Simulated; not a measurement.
# Ge2I2, PBE: a self-consistent calculation at fixed positions

Program: an electronic-structure code (development build), plane waves with its own PAW datasets. The cell is a known structure type with other elements put in, then strained and with its atoms displaced. It was generated, and needn't be a real material.

## Input

Lengths are in Å, energies in eV and positions fractional. Keys for the starting density, mixing and convergence are left out.

```yaml
crystal:
  lattice:
    - [4.872821, 0.002686, 0.051769]
    - [2.433096, -6.01946, 0.029246]
    - [-0.046635, 0.002454, -4.398141]
  atoms:
    - { symbol: Ge, position: [0.461327, 0.186346, 0.828599] }
    - { symbol: Ge, position: [0.582162, 0.87025, 0.216479] }
    - { symbol: I, position: [0.112157, 0.74122, 0.759435] }
    - { symbol: I, position: [0.794324, 0.247465, 0.231941] }
kpoints:
  mp_grid: { grid: [4, 3, 4], shift: [0.0, 0.5, 0.0] }
magnetization:
  spin_polarized: false
scf:
  occupations: { method: fermi_dirac }
  lower_state_search: "off"
hamiltonian:
  pseudopotentials: { kind: paw }
  xc: pbe
basis:
  ecutwfc: 420
```

## Result

- Free energy: -23614.5385 eV per cell, -5903.6346 eV per atom (its zero depends on the PAW datasets)
- Energy extrapolated to zero smearing: -23614.5055 eV per cell
- Valence electrons: 62
- k-points at the start of the run: 26
- Spin: not polarised

Electrons near each atom are the smooth valence density's integral over a sphere (radii in Å: Ge 1.40, I 1.40). The spheres may overlap, only waves up to 11 Å⁻¹ are summed, and the values aren't ionic charges.

| Atom | Electrons |
|---|---|
| Ge 1 | 12.75 |
| Ge 2 | 12.53 |
| I 3 | 15.00 |
| I 4 | 15.13 |

Long-wave Fourier components of the smooth valence density, as its integral over the cell times exp(-iG·r), in electrons:

| h k l | d, Å | Re | Im |
|---|---|---|---|
| 0 1 0 | 6.021 | 12.8 | -2.36 |
| 1 0 0 | 4.518 | -7.54 | 6.98 |
| 1 1 0 | 4.515 | 2.78 | 12.9 |
| 0 0 1 | 4.397 | 10.0 | -0.95 |
| 0 1 -1 | 3.553 | 10.5 | 0.58 |
| 0 1 1 | 3.549 | -3.47 | -7.84 |
| 1 1 -1 | 3.182 | 17.7 | 3.10 |
| 1 0 -1 | 3.182 | -29.4 | -4.50 |
| 1 0 1 | 3.121 | 18.1 | 5.62 |
| 1 1 1 | 3.119 | -23.9 | 3.49 |
| 1 -1 0 | 3.100 | -20.9 | -4.78 |
| 1 2 0 | 3.096 | -10.5 | -4.59 |
| 0 2 0 | 3.010 | -27.3 | 1.20 |
| 1 2 -1 | 2.549 | 27.8 | -1.27 |

This state isn't known to be the ground state.
